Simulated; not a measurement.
# Cr4O6, r2SCAN +U: a self-consistent calculation at fixed positions

Program: an electronic-structure code (development build), plane waves with its own PAW datasets. The cell is a known structure type with other elements put in, at an estimated volume. It was generated, and needn't be a real material.

## Input

Lengths are in Å, energies in eV and positions fractional. Keys for the starting density, mixing and convergence are left out.

```yaml
crystal:
  lattice:
    - [0.0, 2.853102, 0.0]
    - [5.737016, -1.426551, 0.0]
    - [1.302022, 0.0, -5.288924]
  atoms:
    - { symbol: Cr, position: [0.0905, 0.181, 0.2054], spin: 3.0 }
    - { symbol: Cr, position: [0.9095, 0.819, 0.7946], spin: 3.0 }
    - { symbol: Cr, position: [0.65866, 0.31732, 0.68598], spin: 3.0 }
    - { symbol: Cr, position: [0.34134, 0.68268, 0.31402], spin: 3.0 }
    - { symbol: O, position: [0.1645, 0.329, 0.8902] }
    - { symbol: O, position: [0.8355, 0.671, 0.1098] }
    - { symbol: O, position: [0.1733, 0.3466, 0.4368] }
    - { symbol: O, position: [0.8267, 0.6534, 0.5632] }
    - { symbol: O, position: [0.4959, 0.9918, 0.7434] }
    - { symbol: O, position: [0.5041, 0.0082, 0.2566] }
kpoints:
  mp_grid: { grid: [6, 3, 4], shift: [0.0, 0.5, 0.5] }
magnetization:
  spin_polarized: true
scf:
  occupations: { method: gaussian, width: 0.1521 }
hamiltonian:
  pseudopotentials: { kind: paw }
  xc: r2scan
  hubbard:
    projectors: all-electron-ortho-atomic
    sites: [{ species: Cr, l: d, u_eff: 1.28 }]
basis:
  ecutwfc: 500
```

## Result

- Free energy: -16940.7900 eV per cell, -1694.0790 eV per atom (its zero depends on the PAW datasets)
- Energy extrapolated to zero smearing: -16940.7749 eV per cell
- Valence electrons: 92
- k-points at the start of the run: 36
- Spin: collinear
- Total spin moment of the cell: about 0.0 μB

Electrons near each atom are the smooth valence density's integral over a sphere (radii in Å: Cr 1.40, O 0.95). The spheres may overlap, only waves up to 11 Å⁻¹ are summed, and the values aren't ionic charges. The spin moments are the program's own, from other spheres that don't overlap.

| Atom | Electrons | Spin moment, μB |
|---|---|---|
| Cr 1 | 15.87 | -1.97 |
| Cr 2 | 15.87 | -1.97 |
| Cr 3 | 15.33 | 2.10 |
| Cr 4 | 15.33 | 2.10 |
| O 5 | 6.00 | 0.02 |
| O 6 | 6.00 | 0.02 |
| O 7 | 6.01 | 0.01 |
| O 8 | 6.01 | 0.01 |
| O 9 | 6.05 | 0.01 |
| O 10 | 6.05 | 0.01 |

Long-wave Fourier components of the smooth valence density, as its integral over the cell times exp(-iG·r), in electrons:

| h k l | d, Å | Re | Im |
|---|---|---|---|
| 0 1 0 | 5.571 | -0.33 | 0.00 |
| 0 0 1 | 5.289 | -4.85 | 0.00 |
| 0 1 1 | 4.396 | 8.78 | 0.00 |
| 0 1 -1 | 3.446 | 5.46 | 0.00 |
| 0 2 0 | 2.785 | -22.3 | 0.00 |
| 1 0 0 | 2.764 | 5.05 | 0.00 |
| 1 -1 0 | 2.764 | 5.05 | 0.00 |
| 0 2 1 | 2.750 | -27.1 | 0.00 |
| 0 1 2 | 2.647 | -20.9 | 0.00 |
| 0 0 2 | 2.644 | -27.2 | 0.00 |
| 1 0 1 | 2.511 | -12.0 | 0.00 |
| 1 -1 -1 | 2.511 | -12.0 | 0.00 |
| 1 0 -1 | 2.392 | 25.8 | 0.00 |
| 1 -1 1 | 2.392 | 25.8 | 0.00 |

A later search on this cell and these settings reached a state 9.7 meV per atom lower, so the state above isn't the ground state.
